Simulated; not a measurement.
# Cs3Se2O8H, PBE: a self-consistent calculation at fixed positions

Program: an electronic-structure code (development build), plane waves with its own PAW datasets. The cell is strained, with displaced atoms. It was generated, and needn't be a real material.

## Input

Lengths are in Å, energies in eV and positions fractional. Keys for the starting density, mixing and convergence are left out.

```yaml
crystal:
  lattice:
    - [5.304441, 3.133343, 0.138546]
    - [5.320298, -3.160408, -0.001175]
    - [3.036629, -0.17883, -7.578403]
  atoms:
    - { symbol: Cs, position: [0.992447, 0.997548, 0.006121] }
    - { symbol: Cs, position: [0.196084, 0.197994, 0.391077] }
    - { symbol: Cs, position: [0.805313, 0.803952, 0.60502] }
    - { symbol: Se, position: [0.427164, 0.427587, 0.762109] }
    - { symbol: Se, position: [0.574253, 0.567382, 0.236671] }
    - { symbol: O, position: [0.698746, 0.276513, 0.311981] }
    - { symbol: O, position: [0.722043, 0.305316, 0.688324] }
    - { symbol: O, position: [0.303493, 0.721563, 0.691842] }
    - { symbol: O, position: [0.27758, 0.693703, 0.310731] }
    - { symbol: O, position: [0.387269, 0.388641, 0.98246] }
    - { symbol: O, position: [0.611779, 0.606221, 0.016935] }
    - { symbol: O, position: [0.289252, 0.284352, 0.735827] }
    - { symbol: O, position: [0.712631, 0.719025, 0.265418] }
    - { symbol: H, position: [0.506262, 0.499049, 0.000418] }
kpoints:
  mp_grid: { grid: [4, 4, 3], shift: [0.0, 0.0, 0.5] }
magnetization:
  spin_polarized: false
scf:
  occupations: { method: fermi_dirac }
  lower_state_search: "off"
hamiltonian:
  pseudopotentials: { kind: paw }
  xc: pbe
basis:
  ecutwfc: 420
```

## Result

- Free energy: -32502.8392 eV per cell, -2321.6314 eV per atom (its zero depends on the PAW datasets)
- Energy extrapolated to zero smearing: -32502.8392 eV per cell
- Valence electrons: 108
- k-points at the start of the run: 26
- Spin: not polarised

Electrons near each atom are the smooth valence density's integral over a sphere (radii in Å: Cs 1.40, Se 1.40, O 0.95, H 0.66). The spheres may overlap, only waves up to 11 Å⁻¹ are summed, and the values aren't ionic charges.

| Atom | Electrons |
|---|---|
| Cs 1 | 6.72 |
| Cs 2 | 6.71 |
| Cs 3 | 6.71 |
| Se 4 | 18.95 |
| Se 5 | 18.70 |
| O 6 | 5.92 |
| O 7 | 5.83 |
| O 8 | 5.90 |
| O 9 | 5.81 |
| O 10 | 5.82 |
| O 11 | 5.85 |
| O 12 | 5.86 |
| O 13 | 5.78 |
| H 14 | 0.80 |

Long-wave Fourier components of the smooth valence density, as its integral over the cell times exp(-iG·r), in electrons:

| h k l | d, Å | Re | Im |
|---|---|---|---|
| 0 0 1 | 7.611 | 0.83 | -0.33 |
| 1 0 0 | 5.339 | -31.4 | 0.39 |
| 0 1 0 | 5.283 | -31.7 | -0.47 |
| 1 1 1 | 5.072 | -17.9 | -0.01 |
| 1 1 0 | 4.957 | 27.6 | 0.87 |
| 0 1 1 | 4.898 | 9.51 | -0.21 |
| 1 0 1 | 4.731 | 10.1 | -0.41 |
| 1 0 -1 | 4.082 | -21.6 | 0.43 |
| 0 1 -1 | 3.937 | -20.9 | 0.15 |
| 0 0 2 | 3.806 | -31.3 | -0.24 |
| 1 1 2 | 3.738 | -15.9 | -0.47 |
| 1 1 -1 | 3.603 | 29.7 | 0.29 |
| 0 1 2 | 3.491 | 31.1 | 0.10 |
| 1 0 2 | 3.356 | 30.4 | 0.26 |

This state isn't known to be the ground state.
